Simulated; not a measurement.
# F6CdSn, PBEsol: a self-consistent calculation at fixed positions

Program: an electronic-structure code (development build), plane waves with its own PAW datasets. The cell matches entry 1537438 of the Crystallography Open Database, at 1.023 times its volume per atom.

## Input

Lengths are in Å, energies in eV and positions fractional. Keys for the starting density, mixing and convergence are left out.

```yaml
crystal:
  lattice:
    - [5.410654, 0.0, 0.0]
    - [-2.705327, 4.685767, 0.0]
    - [0.0, -3.123841, 4.859845]
  atoms:
    - { symbol: F, position: [0.421, 0.23, 0.249] }
    - { symbol: F, position: [0.019, 0.44, 0.249] }
    - { symbol: F, position: [0.809, 0.828, 0.249] }
    - { symbol: F, position: [0.579, 0.77, 0.751] }
    - { symbol: F, position: [0.981, 0.56, 0.751] }
    - { symbol: F, position: [0.191, 0.172, 0.751] }
    - { symbol: Cd, position: [0.5, 0.0, 0.5] }
    - { symbol: Sn, position: [0.0, 0.0, 0.0] }
kpoints:
  mp_grid: { grid: [4, 5, 4], shift: [0.0, 0.5, 0.0] }
magnetization:
  spin_polarized: false
scf:
  occupations: { method: fermi_dirac }
  lower_state_search: "off"
hamiltonian:
  pseudopotentials: { kind: paw }
  xc: pbesol
basis:
  ecutwfc: 420
```

## Result

- Free energy: -18937.2962 eV per cell, -2367.1620 eV per atom (its zero depends on the PAW datasets)
- Energy extrapolated to zero smearing: -18937.2962 eV per cell
- Valence electrons: 76
- k-points at the start of the run: 42
- Spin: not polarised

Electrons near each atom are the smooth valence density's integral over a sphere (radii in Å: F 0.96, Cd 1.40, Sn 1.40). The spheres may overlap, only waves up to 11 Å⁻¹ are summed, and the values aren't ionic charges.

| Atom | Electrons |
|---|---|
| F 1 | 6.64 |
| F 2 | 6.64 |
| F 3 | 6.64 |
| F 4 | 6.64 |
| F 5 | 6.64 |
| F 6 | 6.64 |
| Cd 7 | 18.25 |
| Sn 8 | 12.37 |

Long-wave Fourier components of the smooth valence density, as its integral over the cell times exp(-iG·r), in electrons:

| h k l | d, Å | Re | Im |
|---|---|---|---|
| 0 0 1 | 4.860 | -5.72 | 0.00 |
| 1 0 0 | 4.461 | 0.13 | 0.00 |
| 1 -1 0 | 4.461 | 0.13 | 0.00 |
| 0 1 -1 | 4.461 | 0.13 | 0.00 |
| 1 0 -1 | 3.942 | 20.8 | 0.00 |
| 1 -1 1 | 3.942 | 20.8 | 0.00 |
| 0 1 0 | 3.942 | 20.8 | 0.00 |
| 0 1 -2 | 2.877 | 24.4 | 0.00 |
| 1 0 1 | 2.877 | 24.4 | 0.00 |
| 1 -1 -1 | 2.877 | 24.4 | 0.00 |
| 1 1 -1 | 2.705 | 6.19 | 0.00 |
| 1 -2 1 | 2.705 | 6.19 | 0.00 |
| 2 -1 0 | 2.705 | 6.19 | 0.00 |
| 0 1 1 | 2.476 | -9.59 | 0.00 |

This state isn't known to be the ground state.
